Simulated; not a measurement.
# F6IrK2, a composed functional: a self-consistent calculation at fixed positions

Program: an electronic-structure code (development build), plane waves with its own PAW datasets. The cell is a crystal's, with a point defect. It was generated, and needn't be a real material.

## Input

Lengths are in Å, energies in eV and positions fractional. Keys for the starting density, mixing and convergence are left out.

```yaml
crystal:
  lattice:
    - [5.636319, 0.008187, -0.039872]
    - [-2.81107, 5.014874, -0.018539]
    - [-0.032033, -0.035692, 4.763247]
  atoms:
    - { symbol: F, position: [0.101103, 0.790617, 0.18956] }
    - { symbol: F, position: [0.149419, 0.289632, 0.208324] }
    - { symbol: F, position: [0.658231, 0.851782, 0.249918] }
    - { symbol: F, position: [0.861579, 0.166452, 0.829848] }
    - { symbol: Ir, position: [0.304637, 0.161292, 0.753934] }
    - { symbol: F, position: [0.863796, 0.673968, 0.730753] }
    - { symbol: K, position: [0.358343, 0.663006, 0.71038] }
    - { symbol: K, position: [0.635998, 0.359784, 0.270906] }
    - { symbol: F, position: [0.005336, 0.00889, 0.965684] }
kpoints:
  mp_grid: { grid: [4, 4, 4], shift: [0.0, 0.5, 0.0] }
magnetization:
  spin_polarized: false
scf:
  occupations: { method: cold, width: 0.0161 }
  lower_state_search: "off"
hamiltonian:
  pseudopotentials: { kind: paw }
  xc: { exchange: r2scan, correlation: pbe }
basis:
  ecutwfc: 500
```

## Result

- Free energy: -19875.8375 eV per cell, -2208.4264 eV per atom (its zero depends on the PAW datasets)
- Energy extrapolated to zero smearing: -19875.8373 eV per cell
- Valence electrons: 77
- k-points at the start of the run: 32
- Spin: not polarised

Electrons near each atom are the smooth valence density's integral over a sphere (radii in Å: F 0.96, Ir 1.40, K 1.40). The spheres may overlap, only waves up to 11 Å⁻¹ are summed, and the values aren't ionic charges.

| Atom | Electrons |
|---|---|
| F 1 | 6.58 |
| F 2 | 6.63 |
| F 3 | 6.63 |
| F 4 | 6.61 |
| Ir 5 | 15.79 |
| F 6 | 6.63 |
| K 7 | 7.89 |
| K 8 | 7.89 |
| F 9 | 6.69 |

Long-wave Fourier components of the smooth valence density, as the integral over the cell of the density times exp(-iG·r), in electrons:

| h k l | d, Å | Re | Im |
|---|---|---|---|
| 0 1 0 | 5.019 | 9.51 | -5.65 |
| 1 0 0 | 4.920 | 6.66 | -6.85 |
| 1 -1 0 | 4.909 | 15.4 | -5.55 |
| 0 0 1 | 4.763 | 10.1 | 7.68 |
| 0 1 -1 | 3.481 | 4.40 | -7.73 |
| 1 0 -1 | 3.456 | 2.67 | -1.23 |
| 0 1 1 | 3.429 | 12.7 | 0.44 |
| 1 -1 -1 | 3.426 | 1.46 | -2.28 |
| 1 -1 1 | 3.410 | 8.52 | 5.59 |
| 1 0 1 | 3.389 | 18.2 | -0.53 |
| 1 1 0 | 2.880 | -1.09 | -0.98 |
| 1 -2 0 | 2.873 | 7.80 | 8.86 |
| 2 -1 0 | 2.818 | 0.31 | -6.47 |
| 0 2 0 | 2.509 | -16.9 | -6.28 |

This state isn't known to be the ground state.
